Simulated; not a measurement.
# Ge2Se, r2SCAN with spin-orbit coupling: a self-consistent calculation at fixed positions

Program: an electronic-structure code (development build), plane waves with its own PAW datasets. The cell is a known structure type with other elements put in, at an estimated volume. It was generated, and needn't be a real material.

## Input

Lengths are in Å, energies in eV and positions fractional. Keys for the starting density, mixing and convergence are left out.

```yaml
crystal:
  lattice:
    - [3.895264, 0.0, 0.0]
    - [-1.947632, 3.373398, 0.0]
    - [0.0, 0.0, 4.198015]
  atoms:
    - { symbol: Ge, position: [0.3333, 0.6667, 0.5] }
    - { symbol: Ge, position: [0.6666, 0.3333, 0.5] }
    - { symbol: Se, position: [0.0, 0.0, 0.0] }
kpoints:
  mp_grid: { grid: [5, 5, 4], shift: [0.0, 0.0, 0.0] }
magnetization:
  noncollinear: true
  spin_orbit: true
scf:
  occupations: { method: fermi_dirac, width: 0.0854 }
hamiltonian:
  pseudopotentials: { kind: paw_fr }
  xc: r2scan
basis:
  ecutwfc: 500
```

## Result

- Free energy: -14073.2232 eV per cell, -4691.0744 eV per atom (its zero depends on the PAW datasets)
- Energy extrapolated to zero smearing: -14073.2145 eV per cell
- Valence electrons: 44
- k-points at the start of the run: 27
- Spin: spinor wavefunctions, with every site's spin moment under 0.01 μB

Electrons near each atom are the smooth valence density's integral over a sphere (radii in Å: Ge 1.40, Se 1.40). The spheres may overlap, only waves up to 11 Å⁻¹ are summed, and the values aren't ionic charges.

| Atom | Electrons |
|---|---|
| Ge 1 | 13.29 |
| Ge 2 | 13.29 |
| Se 3 | 14.95 |

Long-wave Fourier components of the smooth valence density, as its integral over the cell times exp(-iG·r), in electrons:

| h k l | d, Å | Re | Im |
|---|---|---|---|
| 0 0 1 | 4.198 | -9.58 | 0.00 |
| 0 1 0 | 3.373 | 1.43 | 0.00 |
| 1 0 0 | 3.373 | 1.43 | 0.00 |
| 1 -1 0 | 3.373 | 1.43 | 0.00 |
| 0 1 1 | 2.630 | 18.9 | 0.00 |
| 0 1 -1 | 2.630 | 18.9 | 0.00 |
| 1 0 1 | 2.630 | 18.9 | 0.00 |
| 1 0 -1 | 2.630 | 18.9 | 0.00 |
| 1 -1 1 | 2.630 | 18.9 | 0.00 |
| 1 -1 -1 | 2.630 | 18.9 | 0.00 |
| 0 0 2 | 2.099 | 23.6 | 0.00 |
| 1 1 0 | 1.948 | 21.6 | 0.00 |
| 1 -2 0 | 1.948 | 21.6 | 0.00 |
| 2 -1 0 | 1.948 | 21.6 | 0.01 |

This state isn't known to be the ground state.
